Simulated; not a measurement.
# Eu4Cu4S8, a composed functional +U: a self-consistent calculation at fixed positions

Program: an electronic-structure code (development build), plane waves with its own PAW datasets. The cell is a known structure type with other elements put in, then strained and with its atoms displaced. It was generated, and needn't be a real material.

## Input

Lengths are in Å, energies in eV and positions fractional. Keys for the starting density, mixing and convergence are left out.

```yaml
crystal:
  lattice:
    - [6.616696, 0.000285, 0.004063]
    - [0.000314, 7.267738, -0.01275]
    - [-1.042424, -0.012027, 6.850633]
  atoms:
    - { symbol: Eu, position: [0.814982, 0.065114, 0.216674] }
    - { symbol: Eu, position: [0.22433, 0.548783, 0.30816] }
    - { symbol: Eu, position: [0.18161, 0.975163, 0.775189] }
    - { symbol: Eu, position: [0.803512, 0.473449, 0.673281] }
    - { symbol: Cu, position: [0.437709, 0.188579, 0.470534] }
    - { symbol: Cu, position: [0.606364, 0.669021, 0.036884] }
    - { symbol: Cu, position: [0.551642, 0.836116, 0.552356] }
    - { symbol: Cu, position: [0.405448, 0.323107, 0.923374] }
    - { symbol: S, position: [0.441115, 0.587424, 0.730012] }
    - { symbol: S, position: [0.567991, 0.13914, 0.782372] }
    - { symbol: S, position: [0.602756, 0.385033, 0.310095] }
    - { symbol: S, position: [0.41629, 0.894248, 0.188413] }
    - { symbol: S, position: [0.072318, 0.233057, 0.512297] }
    - { symbol: S, position: [0.938561, 0.74274, 0.974573] }
    - { symbol: S, position: [0.944075, 0.775707, 0.510697] }
    - { symbol: S, position: [0.058734, 0.25612, 0.989229] }
kpoints:
  mp_grid: { grid: [3, 3, 3], shift: [0.5, 0.5, 0.5] }
magnetization:
  spin_polarized: false
scf:
  occupations: { method: fermi_dirac }
hamiltonian:
  pseudopotentials: { kind: paw }
  xc:
    exchange: { pbe: { weight: 1.0, kappa: 1.057, mu: 0.1223 } }
    correlation: lyp
  hubbard:
    projectors: all-electron-ortho-atomic
    sites:
      - { species: Cu, l: d, u_eff: 2.13 }
      - { species: Eu, l: f, u_eff: 5.61 }
basis:
  ecutwfc: 420
```

## Result

- Free energy: -67971.3678 eV per cell, -4248.2105 eV per atom (its zero depends on the PAW datasets)
- Energy extrapolated to zero smearing: -67971.3402 eV per cell
- Valence electrons: 192
- k-points at the start of the run: 14
- Spin: not polarised

Electrons near each atom are the smooth valence density's integral over a sphere (radii in Å: Eu 1.40, Cu 1.40, S 1.32). The spheres may overlap, only waves up to 11 Å⁻¹ are summed, and the values aren't ionic charges.

| Atom | Electrons |
|---|---|
| Eu 1 | 14.55 |
| Eu 2 | 14.52 |
| Eu 3 | 14.69 |
| Eu 4 | 14.68 |
| Cu 5 | 18.76 |
| Cu 6 | 18.54 |
| Cu 7 | 18.37 |
| Cu 8 | 18.79 |
| S 9 | 5.47 |
| S 10 | 5.60 |
| S 11 | 5.45 |
| S 12 | 5.29 |
| S 13 | 5.46 |
| S 14 | 5.36 |
| S 15 | 5.40 |
| S 16 | 5.38 |

Eigenvalues of the Hubbard occupation matrices (for one spin):

- Eu 1 4f: 0.01 0.02 0.02 0.05 1.00 1.00 1.00
- Eu 2 4f: 0.01 0.02 0.02 0.06 1.00 1.00 1.00
- Eu 3 4f: 0.01 0.02 0.02 0.04 1.00 1.00 1.00
- Eu 4 4f: 0.01 0.02 0.02 0.05 1.00 1.00 1.00
- Cu 5 3d: 0.96 0.97 0.98 0.99 0.99
- Cu 6 3d: 0.97 0.97 0.98 0.99 0.99
- Cu 7 3d: 0.97 0.98 0.98 0.99 0.99
- Cu 8 3d: 0.96 0.98 0.98 0.99 0.99

Long-wave Fourier components of the smooth valence density, as its integral over the cell times exp(-iG·r), in electrons:

| h k l | d, Å | Re | Im |
|---|---|---|---|
| 0 1 0 | 7.268 | -1.13 | -4.79 |
| 0 0 1 | 6.851 | -7.51 | 8.69 |
| 1 0 0 | 6.542 | -42.0 | -0.15 |
| 1 0 -1 | 5.131 | -0.41 | 5.00 |
| 0 1 -1 | 4.994 | -14.1 | 2.45 |
| 0 1 1 | 4.977 | -10.3 | 2.84 |
| 1 -1 0 | 4.863 | 21.0 | -3.94 |
| 1 1 0 | 4.861 | -13.5 | -0.98 |
| 1 0 1 | 4.413 | 8.36 | -1.47 |
| 1 1 -1 | 4.196 | -9.68 | 5.52 |
| 1 -1 -1 | 4.187 | -4.08 | -4.80 |
| 1 -1 1 | 3.776 | 63.9 | 9.56 |
| 1 1 1 | 3.768 | 43.2 | -9.60 |
| 0 2 0 | 3.634 | -10.5 | -4.77 |

This state isn't known to be the ground state.
